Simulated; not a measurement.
# H2P2O8, r2SCAN: a self-consistent calculation at fixed positions

Program: an electronic-structure code (development build), plane waves with its own PAW datasets. The cell is a known structure type with other elements put in, then strained and with its atoms displaced. It was generated, and needn't be a real material.

## Input

Lengths are in Å, energies in eV and positions fractional. Keys for the starting density, mixing and convergence are left out.

```yaml
crystal:
  lattice:
    - [3.288258, 3.257633, 0.05261]
    - [3.307966, -3.277342, 0.023334]
    - [-0.074844, -0.028851, -6.56614]
  atoms:
    - { symbol: H, position: [0.16073, 0.816343, 0.707883] }
    - { symbol: H, position: [0.801452, 0.183605, 0.239728] }
    - { symbol: P, position: [0.349668, 0.312056, 0.011827] }
    - { symbol: P, position: [0.719292, 0.63858, 0.484922] }
    - { symbol: O, position: [0.629287, 0.262074, 0.044531] }
    - { symbol: O, position: [0.371891, 0.717809, 0.530522] }
    - { symbol: O, position: [0.282558, 0.626973, 0.978569] }
    - { symbol: O, position: [0.684174, 0.366146, 0.462676] }
    - { symbol: O, position: [0.28011, 0.188247, 0.845002] }
    - { symbol: O, position: [0.777216, 0.848603, 0.342757] }
    - { symbol: O, position: [0.185253, 0.215799, 0.176069] }
    - { symbol: O, position: [0.851421, 0.804677, 0.678863] }
kpoints:
  mp_grid: { grid: [4, 4, 3], shift: [0.5, 0.5, 0.0] }
magnetization:
  spin_polarized: false
scf:
  occupations: { method: methfessel_paxton, width: 0.1386 }
  lower_state_search: "off"
hamiltonian:
  pseudopotentials: { kind: paw }
  xc: r2scan
basis:
  ecutwfc: 500
```

## Result

- Free energy: -6078.5813 eV per cell, -506.5484 eV per atom (its zero depends on the PAW datasets)
- Energy extrapolated to zero smearing: -6078.5766 eV per cell
- Valence electrons: 60
- k-points at the start of the run: 24
- Spin: not polarised

Electrons near each atom are the smooth valence density's integral over a sphere (radii in Å: H 0.66, P 1.39, O 0.95). The spheres may overlap, only waves up to 11 Å⁻¹ are summed, and the values aren't ionic charges.

| Atom | Electrons |
|---|---|
| H 1 | 0.40 |
| H 2 | 0.33 |
| P 3 | 13.50 |
| P 4 | 11.19 |
| O 5 | 6.06 |
| O 6 | 5.56 |
| O 7 | 5.69 |
| O 8 | 6.13 |
| O 9 | 6.09 |
| O 10 | 5.94 |
| O 11 | 5.88 |
| O 12 | 5.68 |

Long-wave Fourier components of the smooth valence density, as its integral over the cell times exp(-iG·r), in electrons:

| h k l | d, Å | Re | Im |
|---|---|---|---|
| 0 0 1 | 6.565 | 0.04 | -1.70 |
| 0 1 0 | 4.656 | -3.04 | -1.69 |
| 1 0 0 | 4.628 | -7.10 | -0.33 |
| 1 0 -1 | 3.823 | -6.23 | -15.9 |
| 0 1 -1 | 3.816 | 6.12 | -15.7 |
| 0 1 1 | 3.780 | -5.70 | -15.3 |
| 1 0 1 | 3.743 | 3.54 | -15.1 |
| 1 1 0 | 3.297 | 0.38 | 5.38 |
| 0 0 2 | 3.282 | 10.5 | 0.27 |
| 1 -1 0 | 3.267 | 9.70 | -2.61 |
| 1 1 -1 | 2.974 | -0.40 | 6.81 |
| 1 -1 -1 | 2.936 | -3.68 | -0.10 |
| 1 1 1 | 2.920 | -3.76 | 5.53 |
| 1 -1 1 | 2.915 | 2.07 | -0.26 |

This state isn't known to be the ground state.
